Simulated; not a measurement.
# Ti5Se8Hg, PBE: a self-consistent calculation at fixed positions

Program: an electronic-structure code (development build), plane waves with its own PAW datasets. The cell is disordered. It was generated, and needn't be a real material.

## Input

Lengths are in Å, energies in eV and positions fractional. Keys for the starting density, mixing and convergence are left out.

```yaml
crystal:
  lattice:
    - [6.53644, -0.198413, -0.051992]
    - [-0.655752, 6.671686, -0.548982]
    - [-1.094894, 1.323884, 7.495439]
  atoms:
    - { symbol: Ti, position: [0.441679, 0.11453, 0.885471] }
    - { symbol: Ti, position: [0.018532, 0.091144, 0.614625] }
    - { symbol: Ti, position: [0.708562, 0.417715, 0.148022] }
    - { symbol: Ti, position: [0.537295, 0.585027, 0.758488] }
    - { symbol: Se, position: [0.864429, 0.869974, 0.930023] }
    - { symbol: Se, position: [0.493185, 0.05111, 0.522262] }
    - { symbol: Se, position: [0.481115, 0.66355, 0.37596] }
    - { symbol: Se, position: [0.184284, 0.250158, 0.14211] }
    - { symbol: Ti, position: [0.246149, 0.676322, 0.021475] }
    - { symbol: Se, position: [0.742001, 0.400223, 0.523891] }
    - { symbol: Se, position: [0.93091, 0.37498, 0.855442] }
    - { symbol: Se, position: [0.768657, 0.957837, 0.28433] }
    - { symbol: Se, position: [0.164375, 0.887068, 0.311438] }
    - { symbol: Hg, position: [0.094715, 0.659956, 0.617575] }
kpoints:
  mp_grid: { grid: [3, 3, 3], shift: [0.5, 0.0, 0.0] }
magnetization:
  spin_polarized: false
scf:
  occupations: { method: fermi_dirac }
  lower_state_search: "off"
hamiltonian:
  pseudopotentials: { kind: paw }
  xc: pbe
basis:
  ecutwfc: 420
```

## Result

- Free energy: -70060.8731 eV per cell, -5004.3481 eV per atom (its zero depends on the PAW datasets)
- Energy extrapolated to zero smearing: -70060.5471 eV per cell
- Valence electrons: 208
- k-points at the start of the run: 14
- Spin: not polarised

Electrons near each atom are the smooth valence density's integral over a sphere (radii in Å: Ti 1.40, Se 1.40, Hg 1.40). The spheres may overlap, only waves up to 11 Å⁻¹ are summed, and the values aren't ionic charges.

| Atom | Electrons |
|---|---|
| Ti 1 | 10.40 |
| Ti 2 | 10.43 |
| Ti 3 | 10.39 |
| Ti 4 | 10.47 |
| Se 5 | 14.85 |
| Se 6 | 14.86 |
| Se 7 | 14.96 |
| Se 8 | 14.86 |
| Ti 9 | 10.47 |
| Se 10 | 15.07 |
| Se 11 | 14.97 |
| Se 12 | 14.86 |
| Se 13 | 14.99 |
| Hg 14 | 18.65 |

Long-wave Fourier components of the smooth valence density, as its integral over the cell times exp(-iG·r), in electrons:

| h k l | d, Å | Re | Im |
|---|---|---|---|
| 0 0 1 | 7.568 | -12.5 | -0.57 |
| 0 1 0 | 6.646 | 3.54 | 10.5 |
| 1 0 0 | 6.419 | 10.7 | 4.89 |
| 1 0 -1 | 5.285 | 20.4 | -15.3 |
| 0 1 1 | 5.225 | 0.09 | -29.1 |
| 1 -1 0 | 4.901 | -11.3 | -7.16 |
| 0 1 -1 | 4.791 | -9.78 | 6.81 |
| 1 0 1 | 4.581 | 7.95 | 6.87 |
| 1 -1 -1 | 4.486 | 10.7 | 28.4 |
| 1 1 0 | 4.378 | 16.4 | -7.82 |
| 1 1 -1 | 3.858 | -11.8 | 18.4 |
| 1 -1 1 | 3.821 | 26.8 | -7.74 |
| 0 0 2 | 3.784 | 6.99 | 4.59 |
| 1 1 1 | 3.724 | -19.7 | -2.07 |

This state isn't known to be the ground state.
